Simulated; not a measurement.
# PtCoF6, r2SCAN +U: a self-consistent calculation at fixed positions

Program: an electronic-structure code (development build), plane waves with its own PAW datasets. The cell is strained, with displaced atoms. It was generated, and needn't be a real material.

## Input

Lengths are in Å, energies in eV and positions fractional. Keys for the starting density, mixing and convergence are left out.

```yaml
crystal:
  lattice:
    - [4.902697, 0.229789, 0.057395]
    - [-2.252346, 4.130886, -0.104246]
    - [-0.079827, -2.910832, 4.91847]
  atoms:
    - { symbol: Pt, position: [0.008123, 0.012163, 0.997476] }
    - { symbol: Co, position: [0.496997, 0.011721, 0.490291] }
    - { symbol: F, position: [0.240808, 0.873551, 0.709838] }
    - { symbol: F, position: [0.898441, 0.204333, 0.801418] }
    - { symbol: F, position: [0.59095, 0.497401, 0.747282] }
    - { symbol: F, position: [0.785232, 0.096107, 0.242932] }
    - { symbol: F, position: [0.157579, 0.940508, 0.250736] }
    - { symbol: F, position: [0.395607, 0.449555, 0.21715] }
kpoints:
  mp_grid: { grid: [4, 5, 4], shift: [0.5, 0.5, 0.0] }
magnetization:
  spin_polarized: true
scf:
  occupations: { method: cold, width: 0.0315 }
hamiltonian:
  pseudopotentials: { kind: paw }
  xc: r2scan
  hubbard:
    projectors: all-electron-ortho-atomic
    sites: [{ species: Co, l: d, u_eff: 2.68 }]
basis:
  ecutwfc: 500
```

## Result

- Free energy: -22522.2690 eV per cell, -2815.2836 eV per atom (its zero depends on the PAW datasets)
- Energy extrapolated to zero smearing: -22522.2690 eV per cell
- Valence electrons: 77
- k-points at the start of the run: 40
- Spin: collinear
- Total spin moment of the cell: about 3.0 μB

Electrons near each atom are the smooth valence density's integral over a sphere (radii in Å: Pt 1.40, Co 1.39, F 0.96). The spheres may overlap, only waves up to 11 Å⁻¹ are summed, and the values aren't ionic charges. The spin moments are the program's own, from other spheres that don't overlap.

| Atom | Electrons | Spin moment, μB |
|---|---|---|
| Pt 1 | 17.83 | 0.03 |
| Co 2 | 16.53 | 2.55 |
| F 3 | 6.75 | 0.03 |
| F 4 | 6.76 | 0.02 |
| F 5 | 6.73 | 0.03 |
| F 6 | 6.84 | 0.01 |
| F 7 | 6.86 | 0.02 |
| F 8 | 6.77 | 0.02 |

Eigenvalues of the Hubbard occupation matrices (spin up; spin down):

- Co 2 3d: 0.98 0.98 1.00 1.00 1.00; 0.04 0.08 0.09 0.98 1.00

Long-wave Fourier components of the smooth valence density, as the integral over the cell of the density times exp(-iG·r), in electrons:

| h k l | d, Å | Re | Im |
|---|---|---|---|
| 0 0 1 | 4.865 | 1.54 | -0.94 |
| 1 0 0 | 4.230 | -0.77 | -3.03 |
| 0 1 -1 | 4.102 | -0.52 | 2.54 |
| 1 -1 0 | 3.881 | 2.61 | -1.43 |
| 1 0 -1 | 3.771 | 30.1 | 0.85 |
| 1 -1 1 | 3.612 | 30.4 | 0.82 |
| 0 1 0 | 3.604 | 29.9 | -6.50 |
| 1 0 1 | 2.818 | 19.3 | 2.37 |
| 0 1 -2 | 2.813 | 13.9 | -1.00 |
| 1 -1 -1 | 2.666 | 18.8 | 8.13 |
| 1 1 -1 | 2.548 | 8.17 | -2.87 |
| 2 -1 0 | 2.443 | -0.75 | 2.88 |
| 0 0 2 | 2.432 | -7.12 | -0.31 |
| 1 0 -2 | 2.430 | 2.69 | -1.99 |

This state isn't known to be the ground state.
